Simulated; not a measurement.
# LaGa6LiRu, LDA: a self-consistent calculation at fixed positions

Program: an electronic-structure code (development build), plane waves with its own PAW datasets. The cell is a stack of two films. It was generated, and needn't be a real material.

## Input

Lengths are in Å, energies in eV and positions fractional. Keys for the starting density, mixing and convergence are left out.

```yaml
crystal:
  lattice:
    - [4.467767, 0.018703, -0.011484]
    - [0.018703, 4.503245, 0.021803]
    - [-0.024068, 0.045695, 9.350536]
  atoms:
    - { symbol: La, position: [0.39882, 0.201148, 0.379891] }
    - { symbol: Ga, position: [0.872688, 0.203497, 0.084916] }
    - { symbol: Ga, position: [0.326209, 0.71644, 0.069272] }
    - { symbol: Ga, position: [0.885325, 0.69328, 0.521432] }
    - { symbol: Ga, position: [0.813978, 0.698441, 0.205953] }
    - { symbol: Ga, position: [0.982796, 0.335679, 0.732736] }
    - { symbol: Ga, position: [0.46044, 0.782412, 0.714804] }
    - { symbol: Li, position: [0.468505, 0.253096, 0.901069] }
    - { symbol: Ru, position: [0.9934, 0.774888, 0.883556] }
kpoints:
  mp_grid: { grid: [4, 4, 2], shift: [0.5, 0.5, 0.5] }
magnetization:
  spin_polarized: false
scf:
  occupations: { method: fermi_dirac, width: 0.0679 }
  lower_state_search: "off"
hamiltonian:
  pseudopotentials: { kind: paw }
  xc: lda
basis:
  ecutwfc: 420
```

## Result

- Free energy: -34278.8471 eV per cell, -3808.7608 eV per atom (its zero depends on the PAW datasets)
- Energy extrapolated to zero smearing: -34278.8071 eV per cell
- Valence electrons: 108
- k-points at the start of the run: 16
- Spin: not polarised

Electrons near each atom are the smooth valence density's integral over a sphere (radii in Å: La 1.40, Ga 1.40, Li 1.40, Ru 1.40). The spheres may overlap, only waves up to 11 Å⁻¹ are summed, and the values aren't ionic charges.

| Atom | Electrons |
|---|---|
| La 1 | 8.10 |
| Ga 2 | 12.01 |
| Ga 3 | 12.22 |
| Ga 4 | 11.93 |
| Ga 5 | 12.14 |
| Ga 6 | 12.00 |
| Ga 7 | 11.91 |
| Li 8 | 2.80 |
| Ru 9 | 15.15 |

Long-wave Fourier components of the smooth valence density, as its integral over the cell times exp(-iG·r), in electrons:

| h k l | d, Å | Re | Im |
|---|---|---|---|
| 0 0 1 | 9.350 | 15.4 | 7.75 |
| 0 0 2 | 4.675 | -4.41 | -11.8 |
| 0 1 0 | 4.503 | -5.78 | 25.9 |
| 1 0 0 | 4.468 | 20.3 | 9.94 |
| 0 1 1 | 4.073 | -0.78 | 2.45 |
| 0 1 -1 | 4.042 | 7.66 | 4.70 |
| 1 0 -1 | 4.039 | -0.18 | -9.17 |
| 1 0 1 | 4.023 | 14.1 | 2.79 |
| 0 1 2 | 3.259 | 7.02 | 7.03 |
| 1 0 -2 | 3.238 | -4.17 | -3.24 |
| 0 1 -2 | 3.228 | -1.63 | -2.44 |
| 1 0 2 | 3.222 | 11.1 | -2.14 |
| 1 1 0 | 3.185 | -6.32 | -4.97 |
| 1 -1 0 | 3.158 | -7.47 | -0.78 |

This state isn't known to be the ground state.
